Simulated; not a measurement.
# Nb4Ir4Ge4, r2SCAN: a self-consistent calculation at fixed positions

Program: an electronic-structure code (development build), plane waves with its own PAW datasets. The cell is a known structure type with other elements put in, then strained and with its atoms displaced. It was generated, and needn't be a real material.

## Input

Lengths are in Å, energies in eV and positions fractional. Keys for the starting density, mixing and convergence are left out.

```yaml
crystal:
  lattice:
    - [6.602238, 0.058325, -0.034659]
    - [0.034828, 3.962966, -0.048261]
    - [-0.039635, -0.092424, 7.475979]
  atoms:
    - { symbol: Nb, position: [0.026124, 0.254461, 0.684463] }
    - { symbol: Nb, position: [0.466112, 0.733357, 0.168989] }
    - { symbol: Nb, position: [0.523918, 0.259828, 0.82467] }
    - { symbol: Nb, position: [0.999071, 0.765546, 0.325983] }
    - { symbol: Ir, position: [0.154754, 0.237683, 0.066525] }
    - { symbol: Ir, position: [0.361397, 0.757654, 0.580398] }
    - { symbol: Ir, position: [0.651802, 0.249255, 0.433524] }
    - { symbol: Ir, position: [0.87454, 0.740872, 0.947794] }
    - { symbol: Ge, position: [0.2821, 0.234598, 0.38655] }
    - { symbol: Ge, position: [0.237692, 0.73652, 0.903755] }
    - { symbol: Ge, position: [0.775691, 0.256697, 0.121543] }
    - { symbol: Ge, position: [0.708115, 0.78021, 0.613339] }
kpoints:
  mp_grid: { grid: [3, 5, 3], shift: [0.5, 0.0, 0.5] }
magnetization:
  spin_polarized: false
scf:
  occupations: { method: methfessel_paxton, width: 0.024 }
  lower_state_search: "off"
hamiltonian:
  pseudopotentials: { kind: paw }
  xc: r2scan
basis:
  ecutwfc: 500
```

## Result

- Free energy: -83266.5472 eV per cell, -6938.8789 eV per atom (its zero depends on the PAW datasets)
- Energy extrapolated to zero smearing: -83266.5470 eV per cell
- Valence electrons: 176
- k-points at the start of the run: 23
- Spin: not polarised

Electrons near each atom are the smooth valence density's integral over a sphere (radii in Å: Nb 1.40, Ir 1.40, Ge 1.40). The spheres may overlap, only waves up to 11 Å⁻¹ are summed, and the values aren't ionic charges.

| Atom | Electrons |
|---|---|
| Nb 1 | 11.06 |
| Nb 2 | 11.22 |
| Nb 3 | 11.18 |
| Nb 4 | 11.10 |
| Ir 5 | 16.34 |
| Ir 6 | 16.29 |
| Ir 7 | 16.25 |
| Ir 8 | 16.20 |
| Ge 9 | 13.56 |
| Ge 10 | 13.82 |
| Ge 11 | 13.54 |
| Ge 12 | 13.67 |

Long-wave Fourier components of the smooth valence density, as the integral over the cell of the density times exp(-iG·r), in electrons:

| h k l | d, Å | Re | Im |
|---|---|---|---|
| 0 0 1 | 7.474 | 2.45 | -1.15 |
| 1 0 0 | 6.601 | -1.93 | -3.76 |
| 1 0 -1 | 4.973 | 20.0 | -0.63 |
| 1 0 1 | 4.923 | 20.0 | -5.58 |
| 0 1 0 | 3.962 | 1.82 | -0.22 |
| 0 0 2 | 3.737 | 19.7 | -3.21 |
| 0 1 -1 | 3.536 | 12.7 | 2.33 |
| 0 1 1 | 3.466 | -21.9 | 1.29 |
| 1 1 0 | 3.423 | 3.26 | -0.45 |
| 1 -1 0 | 3.371 | -1.97 | 0.34 |
| 2 0 0 | 3.301 | -19.2 | 0.35 |
| 1 0 -2 | 3.266 | -10.2 | -2.62 |
| 1 0 2 | 3.238 | 11.8 | 1.48 |
| 1 1 -1 | 3.144 | 2.33 | 2.84 |

This state isn't known to be the ground state.
